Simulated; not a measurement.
# Cu2La2Se2O, r2SCAN +U: a self-consistent calculation at fixed positions

Program: an electronic-structure code (development build), plane waves with its own PAW datasets. The cell is a crystal's, with a point defect. It was generated, and needn't be a real material.

## Input

Lengths are in Å, energies in eV and positions fractional. Keys for the starting density, mixing and convergence are left out.

```yaml
crystal:
  lattice:
    - [4.129908, -0.028711, 0.095168]
    - [-0.028711, 4.18554, 0.04653]
    - [0.205856, 0.100648, 9.002615]
  atoms:
    - { symbol: Cu, position: [0.218059, 0.758885, 0.522197] }
    - { symbol: Cu, position: [0.751542, 0.221657, 0.510039] }
    - { symbol: La, position: [0.288931, 0.30883, 0.147808] }
    - { symbol: La, position: [0.780434, 0.743304, 0.864162] }
    - { symbol: Se, position: [0.230809, 0.210627, 0.623699] }
    - { symbol: Se, position: [0.784727, 0.782679, 0.340117] }
    - { symbol: O, position: [0.237279, 0.746848, 0.005928] }
kpoints:
  mp_grid: { grid: [4, 4, 2], shift: [0.5, 0.0, 0.5] }
magnetization:
  spin_polarized: true
scf:
  occupations: { method: fermi_dirac, width: 0.0496 }
hamiltonian:
  pseudopotentials: { kind: paw }
  xc: r2scan
  hubbard:
    projectors: all-electron-ortho-atomic
    sites: [{ species: Cu, l: d, u_eff: 3.7 }]
basis:
  ecutwfc: 500
```

## Result

- Free energy: -37323.1325 eV per cell, -5331.8761 eV per atom (its zero depends on the PAW datasets)
- Energy extrapolated to zero smearing: -37323.1291 eV per cell
- Valence electrons: 98
- k-points at the start of the run: 16
- Spin: collinear, with every site's spin moment under 0.01 μB

Electrons near each atom are the smooth valence density's integral over a sphere (radii in Å: Cu 1.40, La 1.40, Se 1.40, O 0.95). The spheres may overlap, only waves up to 11 Å⁻¹ are summed, and the values aren't ionic charges.

| Atom | Electrons |
|---|---|
| Cu 1 | 18.83 |
| Cu 2 | 18.76 |
| La 3 | 8.18 |
| La 4 | 8.15 |
| Se 5 | 15.50 |
| Se 6 | 15.15 |
| O 7 | 5.71 |

Long-wave Fourier components of the smooth valence density, as its integral over the cell times exp(-iG·r), in electrons:

| h k l | d, Å | Re | Im |
|---|---|---|---|
| 0 0 1 | 8.994 | -37.6 | 0.82 |
| 0 0 2 | 4.497 | 30.0 | -8.15 |
| 0 1 0 | 4.184 | 7.06 | 5.84 |
| 1 0 0 | 4.126 | 7.96 | -4.80 |
| 0 1 1 | 3.827 | 0.72 | 9.21 |
| 1 0 1 | 3.818 | 6.05 | -1.65 |
| 0 1 -1 | 3.761 | -18.2 | 5.62 |
| 1 0 -1 | 3.687 | -17.0 | -3.74 |
| 1 0 2 | 3.113 | -29.1 | -6.21 |
| 0 1 2 | 3.099 | -23.2 | 0.07 |
| 0 1 -2 | 3.029 | 28.2 | -0.07 |
| 0 0 3 | 2.998 | -11.8 | 15.6 |
| 1 0 -2 | 2.973 | 32.8 | -9.34 |
| 1 -1 0 | 2.960 | -3.83 | -3.18 |

This state isn't known to be the ground state.
